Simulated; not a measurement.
# NbPd3, PBE: a self-consistent calculation at fixed positions

Program: an electronic-structure code (development build), plane waves with its own PAW datasets. The cell matches entry 1538101 of the Crystallography Open Database, at 1.047 times its volume per atom.

## Input

Lengths are in Å, energies in eV and positions fractional. Keys for the starting density, mixing and convergence are left out.

```yaml
crystal:
  lattice:
    - [0.0, 3.954555, 0.0]
    - [3.954555, 0.0, 0.0]
    - [1.977277, 1.977277, -4.016995]
  atoms:
    - { symbol: Nb, position: [0.0, 0.0, 0.0] }
    - { symbol: Pd, position: [0.75, 0.25, 0.5] }
    - { symbol: Pd, position: [0.25, 0.75, 0.5] }
    - { symbol: Pd, position: [0.5, 0.5, 0.0] }
kpoints:
  mp_grid: { grid: [5, 5, 5], shift: [0.0, 0.0, 0.5] }
magnetization:
  spin_polarized: false
scf:
  occupations: { method: fermi_dirac }
  lower_state_search: "off"
hamiltonian:
  pseudopotentials: { kind: paw }
  xc: pbe
basis:
  ecutwfc: 420
```

## Result

- Free energy: -25472.6206 eV per cell, -6368.1552 eV per atom (its zero depends on the PAW datasets)
- Energy extrapolated to zero smearing: -25472.5928 eV per cell
- Valence electrons: 67
- k-points at the start of the run: 18
- Spin: not polarised

Electrons near each atom are the smooth valence density's integral over a sphere (radii in Å: Nb 1.40, Pd 1.40). The spheres may overlap, only waves up to 11 Å⁻¹ are summed, and the values aren't ionic charges.

| Atom | Electrons |
|---|---|
| Nb 1 | 11.21 |
| Pd 2 | 17.43 |
| Pd 3 | 17.43 |
| Pd 4 | 17.44 |

Long-wave Fourier components of the smooth valence density, as its integral over the cell times exp(-iG·r), in electrons:

| h k l | d, Å | Re | Im |
|---|---|---|---|
| 0 0 1 | 4.017 | -5.26 | 0.00 |
| 0 1 0 | 3.548 | -5.17 | 0.00 |
| 1 0 0 | 3.548 | -5.17 | 0.00 |
| 0 1 1 | 3.548 | -5.17 | 0.00 |
| 1 0 1 | 3.548 | -5.17 | 0.00 |
| 1 1 1 | 2.796 | -4.78 | 0.00 |
| 1 -1 0 | 2.796 | -4.78 | 0.00 |
| 1 1 0 | 2.295 | 31.3 | 0.00 |
| 1 -1 1 | 2.295 | 31.3 | 0.00 |
| 1 -1 -1 | 2.295 | 31.3 | 0.00 |
| 1 1 2 | 2.295 | 31.3 | 0.00 |
| 0 1 2 | 2.217 | -4.11 | 0.00 |
| 0 1 -1 | 2.217 | -4.11 | 0.00 |
| 1 0 2 | 2.217 | -4.11 | 0.00 |

This state isn't known to be the ground state.
